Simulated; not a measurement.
# Mo4I4S4, a composed functional: a self-consistent calculation at fixed positions

Program: an electronic-structure code (development build), plane waves with its own PAW datasets. The cell is a known structure type with other elements put in, then strained and with its atoms displaced. It was generated, and needn't be a real material.

## Input

Lengths are in Å, energies in eV and positions fractional. Keys for the starting density, mixing and convergence are left out.

```yaml
crystal:
  lattice:
    - [8.011041, 0.075467, 0.010999]
    - [0.090542, 9.634803, 0.036693]
    - [0.005383, 0.014966, 3.909306]
  atoms:
    - { symbol: Mo, position: [0.148655, 0.129139, 0.239382] }
    - { symbol: Mo, position: [0.83733, 0.850112, 0.715152] }
    - { symbol: Mo, position: [0.657882, 0.377497, 0.246766] }
    - { symbol: Mo, position: [0.365624, 0.624372, 0.787017] }
    - { symbol: I, position: [0.464859, 0.815271, 0.26653] }
    - { symbol: I, position: [0.49377, 0.149721, 0.739325] }
    - { symbol: I, position: [0.979013, 0.651984, 0.198354] }
    - { symbol: I, position: [0.028034, 0.330102, 0.69722] }
    - { symbol: S, position: [0.818094, 0.021498, 0.213337] }
    - { symbol: S, position: [0.19329, 0.944724, 0.828276] }
    - { symbol: S, position: [0.348804, 0.41432, 0.264004] }
    - { symbol: S, position: [0.675168, 0.52826, 0.72196] }
kpoints:
  mp_grid: { grid: [3, 2, 5], shift: [0.5, 0.5, 0.0] }
magnetization:
  spin_polarized: false
scf:
  occupations: { method: fermi_dirac, width: 0.0131 }
  lower_state_search: "off"
hamiltonian:
  pseudopotentials: { kind: paw }
  xc:
    exchange: { pbe: { weight: 1.0, kappa: 1.086, mu: 0.2481 } }
    correlation: pbe
basis:
  ecutwfc: 420
```

## Result

- Free energy: -53728.1889 eV per cell, -4477.3491 eV per atom (its zero depends on the PAW datasets)
- Energy extrapolated to zero smearing: -53728.1842 eV per cell
- Valence electrons: 148
- k-points at the start of the run: 15
- Spin: not polarised

Electrons near each atom are the smooth valence density's integral over a sphere (radii in Å: Mo 1.40, I 1.40, S 1.32). The spheres may overlap, only waves up to 11 Å⁻¹ are summed, and the values aren't ionic charges.

| Atom | Electrons |
|---|---|
| Mo 1 | 12.22 |
| Mo 2 | 12.20 |
| Mo 3 | 12.36 |
| Mo 4 | 12.22 |
| I 5 | 15.09 |
| I 6 | 15.03 |
| I 7 | 15.07 |
| I 8 | 15.08 |
| S 9 | 5.21 |
| S 10 | 5.21 |
| S 11 | 5.20 |
| S 12 | 5.37 |

Long-wave Fourier components of the smooth valence density, as its integral over the cell times exp(-iG·r), in electrons:

| h k l | d, Å | Re | Im |
|---|---|---|---|
| 0 1 0 | 9.633 | -2.61 | 1.25 |
| 1 0 0 | 8.010 | -2.66 | -2.68 |
| 1 1 0 | 6.217 | -6.62 | -5.49 |
| 1 -1 0 | 6.103 | 1.30 | -1.94 |
| 0 2 0 | 4.817 | -14.7 | -0.95 |
| 1 2 0 | 4.162 | -20.2 | 4.15 |
| 1 -2 0 | 4.094 | 18.4 | 2.09 |
| 2 0 0 | 4.005 | 26.2 | 6.23 |
| 0 0 1 | 3.909 | 0.42 | -0.83 |
| 2 1 0 | 3.723 | -35.5 | 1.36 |
| 2 -1 0 | 3.674 | 28.4 | 1.63 |
| 0 1 1 | 3.632 | 8.39 | 7.41 |
| 0 1 -1 | 3.613 | -9.32 | 3.99 |
| 1 0 1 | 3.517 | 1.78 | -5.06 |

This state isn't known to be the ground state.
